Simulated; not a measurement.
# RhNb, PBE: a self-consistent calculation at fixed positions

Program: an electronic-structure code (development build), plane waves with its own PAW datasets. The cell is a known structure type with other elements put in, at an estimated volume. It was generated, and needn't be a real material.

## Input

Lengths are in Å, energies in eV and positions fractional. Keys for the starting density, mixing and convergence are left out.

```yaml
crystal:
  lattice:
    - [3.19233, 0.0, 0.0]
    - [0.0, 3.19233, 0.0]
    - [0.0, 0.0, 3.19233]
  atoms:
    - { symbol: Rh, position: [0.5, 0.5, 0.5] }
    - { symbol: Nb, position: [0.0, 0.0, 0.0] }
kpoints:
  mp_grid: { grid: [6, 6, 6], shift: [0.0, 0.0, 0.0] }
magnetization:
  spin_polarized: false
scf:
  occupations: { method: cold, width: 0.0197 }
  lower_state_search: "off"
hamiltonian:
  pseudopotentials: { kind: paw }
  xc: pbe
basis:
  ecutwfc: 420
```

## Result

- Free energy: -10955.5588 eV per cell, -5477.7794 eV per atom (its zero depends on the PAW datasets)
- Energy extrapolated to zero smearing: -10955.5585 eV per cell
- Valence electrons: 30
- k-points at the start of the run: 20
- Spin: not polarised

Electrons near each atom are the smooth valence density's integral over a sphere (radii in Å: Rh 1.40, Nb 1.40). The spheres may overlap, only waves up to 11 Å⁻¹ are summed, and the values aren't ionic charges.

| Atom | Electrons |
|---|---|
| Rh 1 | 16.42 |
| Nb 2 | 11.33 |

Long-wave Fourier components of the smooth valence density, as the integral over the cell of the density times exp(-iG·r), in electrons:

| h k l | d, Å | Re | Im |
|---|---|---|---|
| 0 0 1 | 3.192 | -4.05 | 0.00 |
| 0 1 0 | 3.192 | -4.05 | 0.00 |
| 1 0 0 | 3.192 | -4.05 | 0.00 |
| 0 1 1 | 2.257 | 12.4 | 0.00 |
| 0 1 -1 | 2.257 | 12.4 | 0.00 |
| 1 0 1 | 2.257 | 12.4 | 0.00 |
| 1 0 -1 | 2.257 | 12.4 | 0.00 |
| 1 1 0 | 2.257 | 12.4 | 0.00 |
| 1 -1 0 | 2.257 | 12.4 | 0.00 |
| 1 1 1 | 1.843 | -2.62 | 0.00 |
| 1 1 -1 | 1.843 | -2.62 | 0.00 |
| 1 -1 1 | 1.843 | -2.62 | 0.00 |
| 1 -1 -1 | 1.843 | -2.62 | 0.00 |
| 0 0 2 | 1.596 | 6.57 | 0.00 |

This state isn't known to be the ground state.
